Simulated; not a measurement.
# Sb2Te2La2, r2SCAN with spin-orbit coupling: a self-consistent calculation at fixed positions

Program: an electronic-structure code (development build), plane waves with its own PAW datasets. The cell is a known structure type with other elements put in, at an estimated volume. It was generated, and needn't be a real material.

## Input

Lengths are in Å, energies in eV and positions fractional. Keys for the starting density, mixing and convergence are left out.

```yaml
crystal:
  lattice:
    - [4.469509, 0.0, 0.0]
    - [0.0, 4.469509, 0.0]
    - [0.0, 0.0, 9.373705]
  atoms:
    - { symbol: Sb, position: [0.0, 0.0, 0.0] }
    - { symbol: Sb, position: [0.5, 0.5, 0.0] }
    - { symbol: Te, position: [0.0, 0.5, 0.6289] }
    - { symbol: Te, position: [0.5, 0.0, 0.3711] }
    - { symbol: La, position: [0.0, 0.5, 0.2685] }
    - { symbol: La, position: [0.5, 0.0, 0.7315] }
kpoints:
  mp_grid: { grid: [4, 4, 2], shift: [0.0, 0.0, 0.0] }
magnetization:
  noncollinear: true
  spin_orbit: true
scf:
  occupations: { method: gaussian, width: 0.0161 }
hamiltonian:
  pseudopotentials: { kind: paw_fr }
  xc: r2scan
basis:
  ecutwfc: 500
```

## Result

- Free energy: -39453.6467 eV per cell, -6575.6078 eV per atom (its zero depends on the PAW datasets)
- Energy extrapolated to zero smearing: -39453.6462 eV per cell
- Valence electrons: 84
- k-points at the start of the run: 12
- Spin: spinor wavefunctions, with every site's spin moment under 0.01 μB

Electrons near each atom are the smooth valence density's integral over a sphere (radii in Å: Sb 1.40, Te 1.40, La 1.40). The spheres may overlap, only waves up to 11 Å⁻¹ are summed, and the values aren't ionic charges.

| Atom | Electrons |
|---|---|
| Sb 1 | 13.11 |
| Sb 2 | 13.11 |
| Te 3 | 14.21 |
| Te 4 | 14.21 |
| La 5 | 8.14 |
| La 6 | 8.14 |

Long-wave Fourier components of the smooth valence density, as its integral over the cell times exp(-iG·r), in electrons:

| h k l | d, Å | Re | Im |
|---|---|---|---|
| 0 0 1 | 9.374 | 5.11 | 0.00 |
| 0 0 2 | 4.687 | 8.86 | 0.00 |
| 0 1 1 | 4.034 | 0.00 | -5.21 |
| 0 1 -1 | 4.034 | 0.00 | 5.21 |
| 1 0 1 | 4.034 | 0.00 | 5.21 |
| 1 0 -1 | 4.034 | 0.00 | -5.21 |
| 0 1 2 | 3.235 | 0.00 | 18.1 |
| 0 1 -2 | 3.235 | 0.00 | -18.1 |
| 1 0 2 | 3.235 | 0.00 | -18.1 |
| 1 0 -2 | 3.235 | 0.00 | 18.1 |
| 1 1 0 | 3.160 | -9.69 | 0.00 |
| 1 -1 0 | 3.160 | -9.69 | 0.00 |
| 0 0 3 | 3.125 | 35.7 | 0.00 |
| 1 1 1 | 2.995 | 31.6 | 0.00 |

This state isn't known to be the ground state.
